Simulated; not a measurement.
# AuBi, a composed functional: a self-consistent calculation at fixed positions

Program: an electronic-structure code (development build), plane waves with its own PAW datasets. The cell is a known structure type with other elements put in, at an estimated volume. It was generated, and needn't be a real material.

## Input

Lengths are in Å, energies in eV and positions fractional. Keys for the starting density, mixing and convergence are left out.

```yaml
crystal:
  lattice:
    - [0.0, 2.95237, 2.95237]
    - [2.95237, 0.0, 2.95237]
    - [2.95237, 2.95237, 0.0]
  atoms:
    - { symbol: Au, position: [0.5, 0.5, 0.5] }
    - { symbol: Bi, position: [0.0, 0.0, 0.0] }
kpoints:
  mp_grid: { grid: [5, 5, 5], shift: [0.0, 0.0, 0.0] }
magnetization:
  spin_polarized: false
scf:
  occupations: { method: methfessel_paxton, width: 0.1628 }
  lower_state_search: "off"
hamiltonian:
  pseudopotentials: { kind: paw }
  xc: { exchange: r2scan, correlation: pbe }
basis:
  ecutwfc: 500
```

## Result

- Free energy: -25570.8348 eV per cell, -12785.4174 eV per atom (its zero depends on the PAW datasets)
- Energy extrapolated to zero smearing: -25570.8350 eV per cell
- Valence electrons: 34
- k-points at the start of the run: 10
- Spin: not polarised

Electrons near each atom are the smooth valence density's integral over a sphere (radii in Å: Au 1.40, Bi 1.40). The spheres may overlap, only waves up to 11 Å⁻¹ are summed, and the values aren't ionic charges.

| Atom | Electrons |
|---|---|
| Au 1 | 17.87 |
| Bi 2 | 12.74 |

Long-wave Fourier components of the smooth valence density, as its integral over the cell times exp(-iG·r), in electrons:

| h k l | d, Å | Re | Im |
|---|---|---|---|
| 0 0 1 | 3.409 | -4.10 | 0.00 |
| 0 1 0 | 3.409 | -4.10 | 0.00 |
| 1 0 0 | 3.409 | -4.10 | 0.00 |
| 1 1 1 | 3.409 | -4.10 | 0.00 |
| 0 1 1 | 2.952 | 19.3 | 0.00 |
| 1 0 1 | 2.952 | 19.3 | 0.00 |
| 1 1 0 | 2.952 | 19.3 | 0.00 |
| 1 2 1 | 2.088 | 12.3 | 0.00 |
| 2 1 1 | 2.088 | 12.3 | 0.00 |
| 0 1 -1 | 2.088 | 12.3 | 0.00 |
| 1 0 -1 | 2.088 | 12.3 | 0.00 |
| 1 1 2 | 2.088 | 12.3 | 0.00 |
| 1 -1 0 | 2.088 | 12.3 | 0.00 |
| 0 1 2 | 1.780 | -2.20 | 0.00 |

This state isn't known to be the ground state.
